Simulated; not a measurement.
# Cu7Ag9S8, r2SCAN: a self-consistent calculation at fixed positions

Program: an electronic-structure code (development build), plane waves with its own PAW datasets. The cell is a crystal's, with a point defect. It was generated, and needn't be a real material.

## Input

Lengths are in Å, energies in eV and positions fractional. Keys for the starting density, mixing and convergence are left out.

```yaml
crystal:
  lattice:
    - [8.185613, -0.085857, 0.260469]
    - [-0.069982, 6.559642, -0.20187]
    - [4.347757, -0.285347, 7.893634]
  atoms:
    - { symbol: Cu, position: [0.134202, 0.602573, 0.723867] }
    - { symbol: Cu, position: [0.636723, 0.55736, 0.714616] }
    - { symbol: Ag, position: [0.408029, 0.445755, 0.194709] }
    - { symbol: Cu, position: [0.89396, 0.484311, 0.225993] }
    - { symbol: Cu, position: [0.382612, 0.010484, 0.702146] }
    - { symbol: Cu, position: [0.924778, 0.054906, 0.731982] }
    - { symbol: Cu, position: [0.177994, 0.914144, 0.235184] }
    - { symbol: Cu, position: [0.646392, 0.925882, 0.241442] }
    - { symbol: Ag, position: [0.258797, 0.923095, 0.454477] }
    - { symbol: Ag, position: [0.755499, 0.948063, 0.476176] }
    - { symbol: Ag, position: [0.976702, 0.070812, 0.043362] }
    - { symbol: Ag, position: [0.462085, 0.070816, 0.998599] }
    - { symbol: Ag, position: [0.235093, 0.468874, 0.961782] }
    - { symbol: Ag, position: [0.785999, 0.439309, 0.977179] }
    - { symbol: Ag, position: [0.998791, 0.595958, 0.489296] }
    - { symbol: Ag, position: [0.53621, 0.573643, 0.439779] }
    - { symbol: S, position: [0.148652, 0.196019, 0.705481] }
    - { symbol: S, position: [0.655724, 0.241853, 0.710873] }
    - { symbol: S, position: [0.402705, 0.815326, 0.201277] }
    - { symbol: S, position: [0.893218, 0.82509, 0.216894] }
    - { symbol: S, position: [0.363073, 0.694182, 0.796052] }
    - { symbol: S, position: [0.880922, 0.744081, 0.752895] }
    - { symbol: S, position: [0.098276, 0.263838, 0.287559] }
    - { symbol: S, position: [0.576843, 0.288162, 0.28319] }
kpoints:
  mp_grid: { grid: [3, 3, 3], shift: [0.0, 0.0, 0.0] }
magnetization:
  spin_polarized: false
scf:
  occupations: { method: gaussian, width: 0.2282 }
  lower_state_search: "off"
hamiltonian:
  pseudopotentials: { kind: paw }
  xc: r2scan
basis:
  ecutwfc: 500
```

## Result

- Free energy: -122096.2753 eV per cell, -5087.3448 eV per atom (its zero depends on the PAW datasets)
- Energy extrapolated to zero smearing: -122096.2728 eV per cell
- Valence electrons: 352
- k-points at the start of the run: 14
- Spin: not polarised

Electrons near each atom are the smooth valence density's integral over a sphere (radii in Å: Cu 1.40, Ag 1.40, S 1.32). The spheres may overlap, only waves up to 11 Å⁻¹ are summed, and the values aren't ionic charges.

| Atom | Electrons |
|---|---|
| Cu 1 | 18.59 |
| Cu 2 | 18.93 |
| Ag 3 | 18.38 |
| Cu 4 | 18.56 |
| Cu 5 | 18.54 |
| Cu 6 | 19.20 |
| Cu 7 | 19.43 |
| Cu 8 | 18.98 |
| Ag 9 | 18.50 |
| Ag 10 | 18.32 |
| Ag 11 | 18.23 |
| Ag 12 | 18.11 |
| Ag 13 | 18.34 |
| Ag 14 | 17.97 |
| Ag 15 | 18.21 |
| Ag 16 | 18.19 |
| S 17 | 5.69 |
| S 18 | 5.46 |
| S 19 | 6.47 |
| S 20 | 6.10 |
| S 21 | 5.89 |
| S 22 | 5.76 |
| S 23 | 5.34 |
| S 24 | 5.65 |

Long-wave Fourier components of the smooth valence density, as its integral over the cell times exp(-iG·r), in electrons:

| h k l | d, Å | Re | Im |
|---|---|---|---|
| 0 0 1 | 7.741 | -2.90 | -13.0 |
| 1 0 1 | 7.424 | 7.33 | 1.56 |
| 1 0 0 | 7.044 | 5.32 | -2.46 |
| 0 1 0 | 6.549 | 3.66 | 24.8 |
| 0 1 -1 | 5.157 | -15.6 | -38.8 |
| 1 -1 1 | 5.027 | -4.63 | 3.43 |
| 0 1 1 | 4.856 | -4.45 | -53.1 |
| 1 1 0 | 4.826 | 5.21 | -10.1 |
| 1 1 1 | 4.804 | -1.90 | 7.10 |
| 1 -1 0 | 4.768 | -9.45 | -13.3 |
| 1 0 2 | 4.494 | 1.69 | -3.52 |
| 1 0 -1 | 4.243 | -2.50 | -13.8 |
| 2 0 1 | 4.086 | 4.53 | 24.2 |
| 0 0 2 | 3.870 | -37.0 | -17.7 |

This state isn't known to be the ground state.
